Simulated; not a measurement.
# TiCe7O16, r2SCAN: a self-consistent calculation at fixed positions

Program: an electronic-structure code (development build), plane waves with its own PAW datasets. The cell is a crystal's, with a point defect. It was generated, and needn't be a real material.

## Input

Lengths are in Å, energies in eV and positions fractional. Keys for the starting density, mixing and convergence are left out.

```yaml
crystal:
  lattice:
    - [0.0, 5.46391446, 5.46391446]
    - [5.46391446, 0.0, 5.46391446]
    - [5.46391446, 5.46391446, 0.0]
  atoms:
    - { symbol: Ti, position: [0.0, 0.0, 0.0], spin: 1.0 }
    - { symbol: Ce, position: [0.0, 0.0, 0.5] }
    - { symbol: Ce, position: [0.0, 0.5, 0.0] }
    - { symbol: Ce, position: [0.0, 0.5, 0.5] }
    - { symbol: Ce, position: [0.5, 0.0, 0.0] }
    - { symbol: Ce, position: [0.5, 0.0, 0.5] }
    - { symbol: Ce, position: [0.5, 0.5, 0.0] }
    - { symbol: Ce, position: [0.5, 0.5, 0.5] }
    - { symbol: O, position: [0.125, 0.125, 0.125] }
    - { symbol: O, position: [0.125, 0.125, 0.625] }
    - { symbol: O, position: [0.125, 0.625, 0.125] }
    - { symbol: O, position: [0.125, 0.625, 0.625] }
    - { symbol: O, position: [0.625, 0.125, 0.125] }
    - { symbol: O, position: [0.625, 0.125, 0.625] }
    - { symbol: O, position: [0.625, 0.625, 0.125] }
    - { symbol: O, position: [0.625, 0.625, 0.625] }
    - { symbol: O, position: [0.375, 0.375, 0.375] }
    - { symbol: O, position: [0.375, 0.375, 0.875] }
    - { symbol: O, position: [0.375, 0.875, 0.375] }
    - { symbol: O, position: [0.375, 0.875, 0.875] }
    - { symbol: O, position: [0.875, 0.375, 0.375] }
    - { symbol: O, position: [0.875, 0.375, 0.875] }
    - { symbol: O, position: [0.875, 0.875, 0.375] }
    - { symbol: O, position: [0.875, 0.875, 0.875] }
kpoints:
  mp_grid: { grid: [3, 3, 3], shift: [0.0, 0.0, 0.0] }
magnetization:
  spin_polarized: true
scf:
  occupations: { method: fermi_dirac }
hamiltonian:
  pseudopotentials: { kind: paw }
  xc: r2scan
basis:
  ecutwfc: 500
total_charge: -1
```

## Result

- Free energy: -57760.8560 eV per cell, -2406.7023 eV per atom (its zero depends on the PAW datasets)
- Energy extrapolated to zero smearing: -57760.7536 eV per cell
- Valence electrons: 193
- k-points at the start of the run: 14 (the crystal's symmetry wasn't imposed)
- Spin: collinear
- Total spin moment of the cell: about 0.8 μB

Electrons near each atom are the smooth valence density's integral over a sphere (radii in Å: Ti 1.40, Ce 1.40, O 0.95). The spheres may overlap, only waves up to 11 Å⁻¹ are summed, and the values aren't ionic charges. The spin moments are the program's own, from other spheres that don't overlap.

| Atom | Electrons | Spin moment, μB |
|---|---|---|
| Ti 1 | 10.35 | 0.63 |
| Ce 2 | 9.37 | 0.02 |
| Ce 3 | 9.37 | 0.02 |
| Ce 4 | 9.37 | 0.01 |
| Ce 5 | 9.37 | 0.01 |
| Ce 6 | 9.37 | 0.02 |
| Ce 7 | 9.37 | 0.02 |
| Ce 8 | 9.37 | 0.00 |
| O 9 | 5.69 | -0.01 |
| O 10 | 5.69 | -0.01 |
| O 11 | 5.69 | -0.01 |
| O 12 | 5.73 | 0.00 |
| O 13 | 5.69 | -0.01 |
| O 14 | 5.73 | 0.00 |
| O 15 | 5.73 | 0.00 |
| O 16 | 5.73 | 0.00 |
| O 17 | 5.73 | 0.00 |
| O 18 | 5.73 | 0.00 |
| O 19 | 5.73 | 0.00 |
| O 20 | 5.69 | -0.01 |
| O 21 | 5.73 | 0.00 |
| O 22 | 5.69 | -0.01 |
| O 23 | 5.69 | -0.01 |
| O 24 | 5.69 | -0.01 |

Long-wave Fourier components of the smooth valence density, as its integral over the cell times exp(-iG·r), in electrons:

| h k l | d, Å | Re | Im |
|---|---|---|---|
| 0 0 1 | 6.309 | 1.01 | 0.00 |
| 0 1 0 | 6.309 | 1.01 | 0.00 |
| 1 0 0 | 6.309 | 1.01 | 0.00 |
| 1 1 1 | 6.309 | 1.01 | 0.00 |
| 0 1 1 | 5.464 | 1.27 | 0.00 |
| 1 0 1 | 5.464 | 1.25 | 0.00 |
| 1 1 0 | 5.464 | 1.25 | 0.00 |
| 0 1 -1 | 3.864 | 1.91 | 0.00 |
| 1 0 -1 | 3.864 | 1.96 | 0.00 |
| 1 1 2 | 3.864 | 1.96 | 0.00 |
| 1 2 1 | 3.864 | 1.96 | 0.00 |
| 1 -1 0 | 3.864 | 1.96 | 0.00 |
| 2 1 1 | 3.864 | 1.91 | 0.00 |
| 0 1 2 | 3.295 | 2.41 | 0.00 |

This state isn't known to be the ground state. An open f shell has many self-consistent states, and a run often ends in a higher one.
